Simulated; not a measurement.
# InP, a composed functional: a self-consistent calculation at fixed positions

Program: an electronic-structure code (development build), plane waves with its own PAW datasets. The cell matches entry 1010146 of the Crystallography Open Database, at 1.015 times its volume per atom.

## Input

Lengths are in Å, energies in eV and positions fractional. Keys for the starting density, mixing and convergence are left out.

```yaml
crystal:
  lattice:
    - [0.0, 2.94501893, 2.94501893]
    - [2.94501893, 0.0, 2.94501893]
    - [2.94501893, 2.94501893, 0.0]
  atoms:
    - { symbol: In, position: [0.0, 0.0, 0.0] }
    - { symbol: P, position: [0.25, 0.25, 0.25] }
kpoints:
  mp_grid: { grid: [5, 5, 5], shift: [0.0, 0.0, 0.0] }
magnetization:
  spin_polarized: false
scf:
  occupations: { method: fermi_dirac }
  lower_state_search: "off"
hamiltonian:
  pseudopotentials: { kind: paw }
  xc: { exchange: { rpbe: 0.54, pbe: 0.46 }, correlation: pbesol }
basis:
  ecutwfc: 420
```

## Result

- Free energy: -6372.0845 eV per cell, -3186.0422 eV per atom (its zero depends on the PAW datasets)
- Energy extrapolated to zero smearing: -6372.0840 eV per cell
- Valence electrons: 18
- k-points at the start of the run: 10
- Spin: not polarised

Electrons near each atom are the smooth valence density's integral over a sphere (radii in Å: In 1.40, P 1.39). The spheres may overlap, only waves up to 11 Å⁻¹ are summed, and the values aren't ionic charges.

| Atom | Electrons |
|---|---|
| In 1 | 11.57 |
| P 2 | 4.60 |

Long-wave Fourier components of the smooth valence density, as its integral over the cell times exp(-iG·r), in electrons:

| h k l | d, Å | Re | Im |
|---|---|---|---|
| 0 0 1 | 3.401 | 8.34 | -2.34 |
| 0 1 0 | 3.401 | 8.34 | -2.34 |
| 1 0 0 | 3.401 | 8.34 | -2.34 |
| 1 1 1 | 3.401 | 8.34 | 2.34 |
| 0 1 1 | 2.945 | 5.70 | 0.00 |
| 1 0 1 | 2.945 | 5.70 | 0.00 |
| 1 1 0 | 2.945 | 5.70 | 0.00 |
| 1 2 1 | 2.082 | 5.45 | 0.00 |
| 2 1 1 | 2.082 | 5.45 | 0.00 |
| 0 1 -1 | 2.082 | 5.45 | 0.00 |
| 1 0 -1 | 2.082 | 5.45 | 0.00 |
| 1 1 2 | 2.082 | 5.45 | 0.00 |
| 1 -1 0 | 2.082 | 5.45 | 0.00 |
| 0 1 2 | 1.776 | 3.90 | -0.02 |

This state isn't known to be the ground state.
